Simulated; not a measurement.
# FeF6Rb2Na, PBE: a self-consistent calculation at fixed positions

Program: an electronic-structure code (development build), plane waves with its own PAW datasets. The cell is strained, with displaced atoms. It was generated, and needn't be a real material.

## Input

Lengths are in Å, energies in eV and positions fractional. Keys for the starting density, mixing and convergence are left out.

```yaml
crystal:
  lattice:
    - [0.064081, 4.512199, 3.990641]
    - [4.200942, -0.061206, 4.115927]
    - [4.102747, 4.53929, 0.03699]
  atoms:
    - { symbol: Fe, position: [0.008244, 0.016819, 0.987194] }
    - { symbol: F, position: [0.801352, 0.202117, 0.209254] }
    - { symbol: F, position: [0.225796, 0.78197, 0.232331] }
    - { symbol: F, position: [0.233505, 0.770174, 0.76069] }
    - { symbol: F, position: [0.781172, 0.270751, 0.757556] }
    - { symbol: F, position: [0.245522, 0.220201, 0.774093] }
    - { symbol: F, position: [0.755434, 0.727355, 0.235805] }
    - { symbol: Rb, position: [0.260148, 0.245952, 0.236439] }
    - { symbol: Rb, position: [0.818915, 0.723766, 0.729504] }
    - { symbol: Na, position: [0.497704, 0.554675, 0.483429] }
kpoints:
  mp_grid: { grid: [4, 4, 4], shift: [0.5, 0.5, 0.0] }
magnetization:
  spin_polarized: false
scf:
  occupations: { method: fermi_dirac }
  lower_state_search: "off"
hamiltonian:
  pseudopotentials: { kind: paw }
  xc: pbe
basis:
  ecutwfc: 420
```

## Result

- Free energy: -17358.0609 eV per cell, -1735.8061 eV per atom (its zero depends on the PAW datasets)
- Energy extrapolated to zero smearing: -17357.9356 eV per cell
- Valence electrons: 85
- k-points at the start of the run: 32
- Spin: not polarised

Electrons near each atom are the smooth valence density's integral over a sphere (radii in Å: Fe 1.40, F 0.96, Rb 1.40, Na 1.40). The spheres may overlap, only waves up to 11 Å⁻¹ are summed, and the values aren't ionic charges.

| Atom | Electrons |
|---|---|
| Fe 1 | 16.77 |
| F 2 | 6.78 |
| F 3 | 6.67 |
| F 4 | 6.71 |
| F 5 | 6.67 |
| F 6 | 6.73 |
| F 7 | 6.73 |
| Rb 8 | 7.48 |
| Rb 9 | 7.50 |
| Na 10 | 9.15 |

Long-wave Fourier components of the smooth valence density, as its integral over the cell times exp(-iG·r), in electrons:

| h k l | d, Å | Re | Im |
|---|---|---|---|
| 0 1 0 | 4.986 | 8.85 | 1.46 |
| 1 1 1 | 4.895 | 8.81 | 0.47 |
| 0 0 1 | 4.822 | 10.2 | 0.43 |
| 1 0 0 | 4.782 | 13.4 | -1.71 |
| 1 0 1 | 4.556 | 21.9 | 2.26 |
| 0 1 1 | 4.117 | 22.2 | -6.47 |
| 1 1 0 | 4.032 | 20.7 | -7.27 |
| 1 -1 0 | 3.066 | 15.7 | -1.28 |
| 0 1 -1 | 3.050 | 15.1 | -5.19 |
| 1 1 2 | 3.044 | 16.4 | 0.41 |
| 2 1 1 | 2.989 | 15.3 | -5.20 |
| 1 2 1 | 2.939 | 14.4 | -13.4 |
| 1 0 -1 | 2.825 | 14.7 | -3.50 |
| 1 -1 1 | 2.721 | 7.33 | -2.91 |

This state isn't known to be the ground state.
